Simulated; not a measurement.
# Rh4Lu4Si4, PBE: a self-consistent calculation at fixed positions

Program: an electronic-structure code (development build), plane waves with its own PAW datasets. The cell matches entry 1521567 of the Crystallography Open Database, at 0.979 times its volume per atom.

## Input

Lengths are in Å, energies in eV and positions fractional. Keys for the starting density, mixing and convergence are left out.

```yaml
crystal:
  lattice:
    - [6.644207, 0.0, 0.0]
    - [0.0, 4.117005, 0.0]
    - [0.0, 0.0, 7.313493]
  atoms:
    - { symbol: Rh, position: [0.165, 0.25, 0.564] }
    - { symbol: Rh, position: [0.335, 0.75, 0.064] }
    - { symbol: Rh, position: [0.665, 0.25, 0.936] }
    - { symbol: Rh, position: [0.835, 0.75, 0.436] }
    - { symbol: Lu, position: [0.506, 0.25, 0.308] }
    - { symbol: Lu, position: [0.994, 0.75, 0.808] }
    - { symbol: Lu, position: [0.006, 0.25, 0.192] }
    - { symbol: Lu, position: [0.494, 0.75, 0.692] }
    - { symbol: Si, position: [0.789, 0.25, 0.601] }
    - { symbol: Si, position: [0.711, 0.75, 0.101] }
    - { symbol: Si, position: [0.289, 0.25, 0.899] }
    - { symbol: Si, position: [0.211, 0.75, 0.399] }
kpoints:
  mp_grid: { grid: [3, 5, 3], shift: [0.5, 0.0, 0.0] }
magnetization:
  spin_polarized: false
scf:
  occupations: { method: fermi_dirac }
  lower_state_search: "off"
hamiltonian:
  pseudopotentials: { kind: paw }
  xc: pbe
basis:
  ecutwfc: 420
```

## Result

- Free energy: -87097.0276 eV per cell, -7258.0856 eV per atom (its zero depends on the PAW datasets)
- Energy extrapolated to zero smearing: -87096.9355 eV per cell
- Valence electrons: 184
- k-points at the start of the run: 12
- Spin: not polarised

Electrons near each atom are the smooth valence density's integral over a sphere (radii in Å: Rh 1.40, Lu 1.40, Si 1.40). The spheres may overlap, only waves up to 11 Å⁻¹ are summed, and the values aren't ionic charges.

| Atom | Electrons |
|---|---|
| Rh 1 | 16.54 |
| Rh 2 | 16.54 |
| Rh 3 | 16.54 |
| Rh 4 | 16.54 |
| Lu 5 | 23.04 |
| Lu 6 | 23.04 |
| Lu 7 | 23.04 |
| Lu 8 | 23.04 |
| Si 9 | 3.76 |
| Si 10 | 3.76 |
| Si 11 | 3.76 |
| Si 12 | 3.76 |

Long-wave Fourier components of the smooth valence density, as its integral over the cell times exp(-iG·r), in electrons:

| h k l | d, Å | Re | Im |
|---|---|---|---|
| 1 0 1 | 4.918 | 1.76 | 0.00 |
| 1 0 -1 | 4.918 | 1.76 | 0.00 |
| 0 0 2 | 3.657 | -20.5 | 0.00 |
| 0 1 1 | 3.588 | -47.5 | 0.00 |
| 0 1 -1 | 3.588 | 47.5 | 0.00 |
| 2 0 0 | 3.322 | 45.0 | 0.00 |
| 1 0 2 | 3.204 | -25.0 | 0.00 |
| 1 0 -2 | 3.204 | 25.0 | 0.00 |
| 1 1 1 | 3.157 | 30.6 | 0.00 |
| 1 1 -1 | 3.157 | 30.6 | 0.00 |
| 1 -1 1 | 3.157 | -30.6 | 0.00 |
| 1 -1 -1 | 3.157 | -30.6 | 0.00 |
| 2 0 1 | 3.025 | 8.65 | 0.00 |
| 2 0 -1 | 3.025 | -8.65 | 0.00 |

This state isn't known to be the ground state.
